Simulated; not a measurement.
# AgCeBiO2, a composed functional: a self-consistent calculation at fixed positions

Program: an electronic-structure code (development build), plane waves with its own PAW datasets. The cell is a crystal's, with a point defect. It was generated, and needn't be a real material.

## Input

Lengths are in Å, energies in eV and positions fractional. Keys for the starting density, mixing and convergence are left out.

```yaml
crystal:
  lattice:
    - [-0.007826, 3.874936, 0.060828]
    - [3.936658, -0.007826, -0.028861]
    - [2.013553, 1.829994, -6.661509]
  atoms:
    - { symbol: Ag, position: [0.334604, 0.33837, 0.312637] }
    - { symbol: Ce, position: [0.673002, 0.680199, 0.700807] }
    - { symbol: Bi, position: [0.025122, 0.001881, 0.984974] }
    - { symbol: O, position: [0.289499, 0.718698, 0.500808] }
    - { symbol: O, position: [0.75253, 0.285604, 0.488314] }
kpoints:
  mp_grid: { grid: [5, 5, 3], shift: [0.0, 0.0, 0.0] }
magnetization:
  spin_polarized: false
scf:
  occupations: { method: fermi_dirac, width: 0.011 }
  lower_state_search: standard
hamiltonian:
  pseudopotentials: { kind: paw }
  xc: { exchange: r2scan, correlation: pbesol }
basis:
  ecutwfc: 500
```

## Result

- Free energy: -27778.3918 eV per cell, -5555.6784 eV per atom (its zero depends on the PAW datasets)
- Energy extrapolated to zero smearing: -27778.3907 eV per cell
- Valence electrons: 58
- k-points at the start of the run: 38
- Spin: not polarised

Electrons near each atom are the smooth valence density's integral over a sphere (radii in Å: Ag 1.40, Ce 1.40, Bi 1.40, O 0.95). The spheres may overlap, only waves up to 11 Å⁻¹ are summed, and the values aren't ionic charges.

| Atom | Electrons |
|---|---|
| Ag 1 | 17.89 |
| Ce 2 | 9.28 |
| Bi 3 | 12.83 |
| O 4 | 5.60 |
| O 5 | 5.59 |

Long-wave Fourier components of the smooth valence density, as its integral over the cell times exp(-iG·r), in electrons:

| h k l | d, Å | Re | Im |
|---|---|---|---|
| 0 0 1 | 6.675 | -8.19 | -6.12 |
| 0 1 1 | 3.791 | -1.57 | 8.39 |
| 0 1 0 | 3.761 | -2.63 | -6.76 |
| 1 0 0 | 3.752 | -1.77 | -8.37 |
| 1 0 1 | 3.689 | -1.74 | 6.36 |
| 0 0 2 | 3.337 | 4.22 | 8.77 |
| 0 1 2 | 2.970 | 22.5 | 2.05 |
| 1 0 -1 | 2.968 | 25.0 | -3.07 |
| 0 1 -1 | 2.927 | 26.3 | -2.41 |
| 1 0 2 | 2.877 | 21.4 | 1.61 |
| 1 -1 0 | 2.766 | 14.8 | 0.39 |
| 1 1 1 | 2.756 | 14.1 | 0.24 |
| 1 -1 -1 | 2.585 | 8.58 | 4.30 |
| 1 1 0 | 2.558 | 7.05 | 4.99 |

This state isn't known to be the ground state.
